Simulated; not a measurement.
# GeH2, Hartree-Fock: a self-consistent calculation at fixed positions

Program: an electronic-structure code (development build), plane waves with its own PAW datasets. The cell is a known structure type with other elements put in, at an estimated volume. It was generated, and needn't be a real material.

## Input

Lengths are in Å, energies in eV and positions fractional. Keys for the starting density, mixing and convergence are left out.

```yaml
crystal:
  lattice:
    - [1.352661, 2.342874, 0.0]
    - [-1.352661, 2.342874, 0.0]
    - [0.0, 0.0, 4.382228]
  atoms:
    - { symbol: Ge, position: [0.0, 0.0, 0.0] }
    - { symbol: H, position: [0.3333, 0.3334, 0.25] }
    - { symbol: H, position: [0.3334, 0.3333, 0.75] }
kpoints:
  mp_grid: { grid: [5, 5, 3], shift: [0, 0, 0] }
magnetization:
  spin_polarized: false
scf:
  occupations: { method: fermi_dirac, width: 0.0868 }
hamiltonian:
  pseudopotentials: { kind: paw }
  xc: hf
basis:
  ecutwfc: 420
```

## Result

The hybrid ran on the mesh above. Its free energy and density were then corrected to a 8×8×4 mesh, by adding the change that a PBE run showed between the two meshes.

- Free energy: -4283.1116 eV per cell, -1427.7039 eV per atom (its zero depends on the PAW datasets)
- Valence electrons: 16
- k-points at the start of the run: 24
- Spin: not polarised

Electrons near each atom are the smooth valence density's integral over a sphere (radii in Å: Ge 1.40, H 0.66). The spheres may overlap, only waves up to 11 Å⁻¹ are summed, and the values aren't ionic charges.

| Atom | Electrons |
|---|---|
| Ge 1 | 13.12 |
| H 2 | 0.69 |
| H 3 | 0.69 |

Long-wave Fourier components of the smooth valence density, as its integral over the cell times exp(-iG·r), in electrons:

| h k l | d, Å | Re | Im |
|---|---|---|---|
| 0 0 1 | 4.382 | 11.4 | 0.00 |
| 0 1 0 | 2.343 | 7.60 | -0.95 |
| 1 0 0 | 2.343 | 7.60 | -0.95 |
| 1 1 0 | 2.343 | 7.60 | 0.96 |
| 0 0 2 | 2.191 | 6.88 | 0.00 |
| 0 1 1 | 2.066 | 7.48 | -0.03 |
| 0 1 -1 | 2.066 | 7.48 | -0.03 |
| 1 0 1 | 2.066 | 7.48 | -0.03 |
| 1 0 -1 | 2.066 | 7.48 | -0.03 |
| 1 1 1 | 2.066 | 7.47 | 0.03 |
| 1 1 -1 | 2.066 | 7.47 | 0.03 |
| 0 1 2 | 1.600 | 6.39 | 0.53 |
| 0 1 -2 | 1.600 | 6.39 | 0.53 |
| 1 0 2 | 1.600 | 6.39 | 0.53 |

This state isn't known to be the ground state.
